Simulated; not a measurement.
# Se4NbTaGe2, a composed functional: a self-consistent calculation at fixed positions

Program: an electronic-structure code (development build), plane waves with its own PAW datasets. The cell is a crystal's, with a point defect. It was generated, and needn't be a real material.

## Input

Lengths are in Å, energies in eV and positions fractional. Keys for the starting density, mixing and convergence are left out.

```yaml
crystal:
  lattice:
    - [3.320027, 0.046009, -0.015556]
    - [-1.620169, 2.805692, -0.041712]
    - [-0.081288, -0.298623, 17.696866]
  atoms:
    - { symbol: Se, position: [0.959661, 0.963419, 0.157516] }
    - { symbol: Se, position: [0.065204, 0.007831, 0.65872] }
    - { symbol: Se, position: [0.974744, 0.966119, 0.344033] }
    - { symbol: Se, position: [0.99378, 0.989051, 0.838985] }
    - { symbol: Nb, position: [0.345369, 0.679913, 0.246886] }
    - { symbol: Ta, position: [0.625364, 0.278728, 0.747093] }
    - { symbol: Ge, position: [0.940693, 0.939337, 0.004368] }
    - { symbol: Ge, position: [0.90351, 0.946363, 0.503559] }
kpoints:
  mp_grid: { grid: [6, 6, 1], shift: [0.0, 0.5, 0.5] }
magnetization:
  spin_polarized: false
scf:
  occupations: { method: cold, width: 0.0111 }
  lower_state_search: "off"
hamiltonian:
  pseudopotentials: { kind: paw }
  xc: { exchange: { slater: 0.13, b88: 0.87 }, correlation: pbe }
total_charge: -1
basis:
  ecutwfc: 420
```

## Result

- Free energy: -44884.4521 eV per cell, -5610.5565 eV per atom (its zero depends on the PAW datasets)
- Energy extrapolated to zero smearing: -44884.4521 eV per cell
- Valence electrons: 119
- k-points at the start of the run: 18
- Spin: not polarised

Electrons near each atom are the smooth valence density's integral over a sphere (radii in Å: Se 1.40, Nb 1.40, Ta 1.40, Ge 1.40). The spheres may overlap, only waves up to 11 Å⁻¹ are summed, and the values aren't ionic charges.

| Atom | Electrons |
|---|---|
| Se 1 | 15.47 |
| Se 2 | 15.57 |
| Se 3 | 15.31 |
| Se 4 | 15.43 |
| Nb 5 | 11.81 |
| Ta 6 | 11.84 |
| Ge 7 | 12.56 |
| Ge 8 | 12.55 |

Long-wave Fourier components of the smooth valence density, as its integral over the cell times exp(-iG·r), in electrons:

| h k l | d, Å | Re | Im |
|---|---|---|---|
| 0 0 1 | 17.688 | -0.30 | 0.26 |
| 0 0 2 | 8.844 | -22.0 | -2.27 |
| 0 0 3 | 5.896 | -0.22 | -1.76 |
| 0 0 4 | 4.422 | 6.31 | -1.01 |
| 0 0 5 | 3.538 | 1.44 | 0.19 |
| 0 0 6 | 2.948 | 46.8 | -4.04 |
| 1 0 0 | 2.897 | 49.5 | 8.32 |
| 1 0 -1 | 2.871 | 4.19 | 1.88 |
| 1 0 1 | 2.848 | -1.78 | 0.00 |
| 1 -1 0 | 2.828 | 52.6 | -1.53 |
| 0 1 0 | 2.827 | 54.8 | 11.0 |
| 0 1 -1 | 2.806 | -15.8 | -0.85 |
| 1 -1 1 | 2.797 | 13.9 | -0.69 |
| 1 -1 -1 | 2.788 | -12.9 | 0.61 |

This state isn't known to be the ground state.
